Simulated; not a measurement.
# Cl6K2Ca, r2SCAN: a self-consistent calculation at fixed positions

Program: an electronic-structure code (development build), plane waves with its own PAW datasets. The cell is a known structure type with other elements put in, then strained and with its atoms displaced. It was generated, and needn't be a real material.

## Input

Lengths are in Å, energies in eV and positions fractional. Keys for the starting density, mixing and convergence are left out.

```yaml
crystal:
  lattice:
    - [-0.04675, 4.867785, 4.824186]
    - [4.730691, 0.088965, 4.68847]
    - [4.795299, 4.796678, 0.024357]
  atoms:
    - { symbol: Cl, position: [0.743764, 0.2485, 0.251142] }
    - { symbol: Cl, position: [0.256493, 0.747669, 0.230401] }
    - { symbol: Cl, position: [0.240895, 0.775879, 0.744348] }
    - { symbol: Cl, position: [0.783761, 0.212365, 0.734698] }
    - { symbol: Cl, position: [0.238408, 0.272615, 0.75001] }
    - { symbol: Cl, position: [0.762098, 0.763991, 0.238159] }
    - { symbol: K, position: [0.263807, 0.255828, 0.233544] }
    - { symbol: K, position: [0.757507, 0.751449, 0.7279] }
    - { symbol: Ca, position: [0.985109, 0.996232, 0.998945] }
kpoints:
  mp_grid: { grid: [3, 4, 4], shift: [0.0, 0.0, 0.5] }
magnetization:
  spin_polarized: false
scf:
  occupations: { method: fermi_dirac }
  lower_state_search: "off"
hamiltonian:
  pseudopotentials: { kind: paw }
  xc: r2scan
basis:
  ecutwfc: 500
```

## Result

- Free energy: -11419.7313 eV per cell, -1268.8590 eV per atom (its zero depends on the PAW datasets)
- Energy extrapolated to zero smearing: -11419.5552 eV per cell
- Valence electrons: 70
- k-points at the start of the run: 24
- Spin: not polarised

Electrons near each atom are the smooth valence density's integral over a sphere (radii in Å: Cl 1.28, K 1.40, Ca 1.40). The spheres may overlap, only waves up to 11 Å⁻¹ are summed, and the values aren't ionic charges.

| Atom | Electrons |
|---|---|
| Cl 1 | 6.18 |
| Cl 2 | 6.17 |
| Cl 3 | 6.23 |
| Cl 4 | 6.26 |
| Cl 5 | 6.14 |
| Cl 6 | 6.30 |
| K 7 | 7.81 |
| K 8 | 7.81 |
| Ca 9 | 9.51 |

Long-wave Fourier components of the smooth valence density, as its integral over the cell times exp(-iG·r), in electrons:

| h k l | d, Å | Re | Im |
|---|---|---|---|
| 1 0 0 | 5.609 | 9.76 | 0.69 |
| 1 1 1 | 5.535 | 9.40 | 1.01 |
| 0 0 1 | 5.498 | 8.15 | 0.03 |
| 0 1 0 | 5.399 | 9.75 | 0.32 |
| 1 0 1 | 4.786 | 4.86 | 1.26 |
| 0 1 1 | 4.785 | 4.56 | 1.23 |
| 1 1 0 | 4.741 | 4.86 | 3.05 |
| 2 1 1 | 3.426 | 9.15 | 2.07 |
| 1 0 -1 | 3.408 | 8.83 | -3.43 |
| 1 1 2 | 3.391 | 9.17 | 0.37 |
| 1 -1 0 | 3.377 | 9.57 | 1.86 |
| 1 2 1 | 3.329 | 9.02 | 5.14 |
| 0 1 -1 | 3.313 | 9.04 | -1.10 |
| 2 0 1 | 2.913 | 5.77 | 1.31 |

This state isn't known to be the ground state.
